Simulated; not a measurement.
# GaMnF6, r2SCAN with spin-orbit coupling: a self-consistent calculation at fixed positions

Program: an electronic-structure code (development build), plane waves with its own PAW datasets. The cell is a known structure type with other elements put in, then strained and with its atoms displaced. It was generated, and needn't be a real material.

## Input

Lengths are in Å, energies in eV and positions fractional. Keys for the starting density, mixing and convergence are left out.

```yaml
crystal:
  lattice:
    - [2.685612, 4.657417, 0.041186]
    - [-2.48343, 4.540687, -0.084987]
    - [0.042501, -3.088061, 4.347939]
  atoms:
    - { symbol: Ga, position: [0.002036, 0.983255, 0.978677] }
    - { symbol: Mn, position: [0.501987, 0.509057, 0.498447], spin: 4.5, spin_axis: [0.49952, 0.86627, 0.00766] }
    - { symbol: F, position: [0.430612, 0.791063, 0.247773] }
    - { symbol: F, position: [0.011477, 0.433712, 0.252894] }
    - { symbol: F, position: [0.79655, 0.999675, 0.250819] }
    - { symbol: F, position: [0.592102, 0.201801, 0.755369] }
    - { symbol: F, position: [0.984531, 0.577447, 0.760891] }
    - { symbol: F, position: [0.174713, 0.004848, 0.755963] }
kpoints:
  mp_grid: { grid: [4, 5, 4], shift: [0.0, 0.5, 0.5] }
magnetization:
  noncollinear: true
  spin_orbit: true
scf:
  occupations: { method: fermi_dirac, width: 0.0156 }
hamiltonian:
  pseudopotentials: { kind: paw_fr }
  xc: r2scan
basis:
  ecutwfc: 500
```

## Result

- Free energy: -12549.5696 eV per cell, -1568.6962 eV per atom (its zero depends on the PAW datasets)
- Energy extrapolated to zero smearing: -12549.5689 eV per cell
- Valence electrons: 70
- k-points at the start of the run: 80
- Spin: spinor wavefunctions
- Total spin moment of the cell: about (2.0, 3.5, 0.0) μB

Electrons near each atom are the smooth valence density's integral over a sphere (radii in Å: Ga 1.40, Mn 1.40, F 0.96). The spheres may overlap, only waves up to 11 Å⁻¹ are summed, and the values aren't ionic charges. The spin moments are the program's own, under a smooth weight round each atom that overlaps its neighbours', so an atom can show some of a neighbour's spin and they needn't add up to the total.

| Atom | Electrons | Spin moment (x, y, z), μB |
|---|---|---|
| Ga 1 | 12.64 | 0.00, 0.00, 0.00 |
| Mn 2 | 13.30 | 2.05, 3.55, 0.03 |
| F 3 | 6.65 | -0.01, -0.01, 0.00 |
| F 4 | 6.64 | -0.04, -0.07, 0.00 |
| F 5 | 6.61 | -0.06, -0.11, 0.00 |
| F 6 | 6.68 | -0.01, -0.02, 0.00 |
| F 7 | 6.72 | 0.00, 0.01, 0.00 |
| F 8 | 6.68 | -0.02, -0.03, 0.00 |

Long-wave Fourier components of the smooth valence density, as its integral over the cell times exp(-iG·r), in electrons:

| h k l | d, Å | Re | Im |
|---|---|---|---|
| 1 0 0 | 4.380 | 4.73 | 1.37 |
| 1 1 -1 | 4.348 | 3.48 | -1.02 |
| 0 0 1 | 4.329 | -0.80 | 1.27 |
| 0 1 0 | 4.120 | 3.14 | 2.00 |
| 0 1 -1 | 3.736 | 14.4 | -1.39 |
| 1 1 0 | 3.731 | 16.6 | 0.58 |
| 1 0 -1 | 3.681 | 16.6 | -3.20 |
| 1 0 1 | 2.700 | 21.7 | 2.14 |
| 2 1 -1 | 2.688 | 5.79 | -1.69 |
| 1 1 -2 | 2.666 | 21.6 | -2.11 |
| 1 2 -1 | 2.584 | 1.72 | -1.44 |
| 1 -1 0 | 2.580 | 5.67 | 0.06 |
| 0 1 1 | 2.558 | 22.5 | 2.00 |
| 2 1 0 | 2.300 | -22.3 | 1.04 |

This state isn't known to be the ground state.
